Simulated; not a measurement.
# O8W2Co2, PBE: a self-consistent calculation at fixed positions

Program: an electronic-structure code (development build), plane waves with its own PAW datasets. The cell is strained, with displaced atoms. It was generated, and needn't be a real material.

## Input

Lengths are in Å, energies in eV and positions fractional. Keys for the starting density, mixing and convergence are left out.

```yaml
crystal:
  lattice:
    - [4.5774, 0.040607, -0.082905]
    - [0.049454, 5.852317, -0.080261]
    - [-0.087907, -0.069877, 4.990461]
  atoms:
    - { symbol: O, position: [0.247503, 0.372383, 0.40156] }
    - { symbol: O, position: [0.743992, 0.383379, 0.097295] }
    - { symbol: O, position: [0.747474, 0.632001, 0.599201] }
    - { symbol: O, position: [0.234263, 0.62751, 0.894188] }
    - { symbol: W, position: [0.004207, 0.182422, 0.239776] }
    - { symbol: W, position: [0.993809, 0.820439, 0.748534] }
    - { symbol: O, position: [0.208126, 0.109846, 0.925382] }
    - { symbol: O, position: [0.788825, 0.117126, 0.567976] }
    - { symbol: O, position: [0.775614, 0.8891, 0.08177] }
    - { symbol: O, position: [0.210674, 0.888831, 0.433718] }
    - { symbol: Co, position: [0.506536, 0.674527, 0.25089] }
    - { symbol: Co, position: [0.480372, 0.338628, 0.74625] }
kpoints:
  mp_grid: { grid: [4, 3, 4], shift: [0.5, 0.5, 0.5] }
magnetization:
  spin_polarized: false
scf:
  occupations: { method: gaussian, width: 0.0258 }
  lower_state_search: "off"
hamiltonian:
  pseudopotentials: { kind: paw }
  xc: pbe
basis:
  ecutwfc: 420
```

## Result

- Free energy: -35559.2175 eV per cell, -2963.2681 eV per atom (its zero depends on the PAW datasets)
- Energy extrapolated to zero smearing: -35559.2155 eV per cell
- Valence electrons: 110
- k-points at the start of the run: 24
- Spin: not polarised

Electrons near each atom are the smooth valence density's integral over a sphere (radii in Å: O 0.95, W 1.40, Co 1.39). The spheres may overlap, only waves up to 11 Å⁻¹ are summed, and the values aren't ionic charges.

| Atom | Electrons |
|---|---|
| O 1 | 5.80 |
| O 2 | 5.75 |
| O 3 | 5.82 |
| O 4 | 5.84 |
| W 5 | 13.63 |
| W 6 | 13.87 |
| O 7 | 5.77 |
| O 8 | 5.71 |
| O 9 | 5.72 |
| O 10 | 5.73 |
| Co 11 | 16.52 |
| Co 12 | 16.47 |

Long-wave Fourier components of the smooth valence density, as its integral over the cell times exp(-iG·r), in electrons:

| h k l | d, Å | Re | Im |
|---|---|---|---|
| 0 1 0 | 5.850 | -4.25 | 0.78 |
| 0 0 1 | 4.987 | -0.33 | 0.11 |
| 1 0 0 | 4.575 | -3.83 | -0.88 |
| 0 1 -1 | 3.847 | -5.12 | 0.68 |
| 0 1 1 | 3.745 | 5.41 | -1.24 |
| 1 1 0 | 3.633 | 20.9 | -0.18 |
| 1 -1 0 | 3.575 | 25.9 | 1.12 |
| 1 0 -1 | 3.432 | -1.66 | -0.41 |
| 1 0 1 | 3.313 | 3.05 | 0.81 |
| 1 1 -1 | 3.001 | 34.2 | -1.18 |
| 0 2 0 | 2.925 | -19.1 | 1.18 |
| 1 -1 -1 | 2.921 | -32.3 | -1.20 |
| 1 -1 1 | 2.890 | 31.1 | 1.53 |
| 1 1 1 | 2.875 | -33.7 | -0.36 |

This state isn't known to be the ground state.
